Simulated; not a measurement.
# P2Ni2Tb, a composed functional: a self-consistent calculation at fixed positions

Program: an electronic-structure code (development build), plane waves with its own PAW datasets. The cell is a known structure type with other elements put in, at an estimated volume. It was generated, and needn't be a real material.

## Input

Lengths are in Å, energies in eV and positions fractional. Keys for the starting density, mixing and convergence are left out.

```yaml
crystal:
  lattice:
    - [0.0, 3.900255, 0.0]
    - [3.900255, 0.0, 0.0]
    - [1.950128, 1.950128, -4.715883]
  atoms:
    - { symbol: P, position: [0.375, 0.375, 0.25] }
    - { symbol: P, position: [0.625, 0.625, 0.75] }
    - { symbol: Ni, position: [0.75, 0.25, 0.5] }
    - { symbol: Ni, position: [0.25, 0.75, 0.5] }
    - { symbol: Tb, position: [0.0, 0.0, 0.0] }
kpoints:
  mp_grid: { grid: [5, 5, 4], shift: [0.0, 0.0, 0.0] }
magnetization:
  spin_polarized: false
scf:
  occupations: { method: fermi_dirac }
  lower_state_search: standard
hamiltonian:
  pseudopotentials: { kind: paw }
  xc: { exchange: r2scan, correlation: pbe }
basis:
  ecutwfc: 500
```

## Result

- Free energy: -23163.3710 eV per cell, -4632.6742 eV per atom (its zero depends on the PAW datasets)
- Energy extrapolated to zero smearing: -23163.3111 eV per cell
- Valence electrons: 65
- k-points at the start of the run: 33
- Spin: not polarised

Electrons near each atom are the smooth valence density's integral over a sphere (radii in Å: P 1.39, Ni 1.38, Tb 1.40). The spheres may overlap, only waves up to 11 Å⁻¹ are summed, and the values aren't ionic charges.

| Atom | Electrons |
|---|---|
| P 1 | 5.02 |
| P 2 | 5.02 |
| Ni 3 | 18.17 |
| Ni 4 | 18.17 |
| Tb 5 | 16.86 |

Long-wave Fourier components of the smooth valence density, as its integral over the cell times exp(-iG·r), in electrons:

| h k l | d, Å | Re | Im |
|---|---|---|---|
| 0 0 1 | 4.716 | -16.8 | 0.00 |
| 0 1 0 | 3.604 | 9.65 | 0.00 |
| 1 0 0 | 3.604 | 9.65 | 0.00 |
| 0 1 1 | 3.604 | 9.65 | 0.00 |
| 1 0 1 | 3.604 | 9.65 | 0.00 |
| 1 1 1 | 2.758 | -12.6 | 0.00 |
| 1 -1 0 | 2.758 | -12.6 | 0.00 |
| 0 1 2 | 2.448 | 11.1 | 0.00 |
| 0 1 -1 | 2.448 | 11.1 | 0.00 |
| 1 0 2 | 2.448 | 11.1 | 0.00 |
| 1 0 -1 | 2.448 | 11.1 | 0.00 |
| 1 1 0 | 2.381 | 33.3 | 0.00 |
| 1 1 2 | 2.381 | 33.3 | 0.00 |
| 1 -1 1 | 2.381 | 33.3 | 0.00 |

This state isn't known to be the ground state.
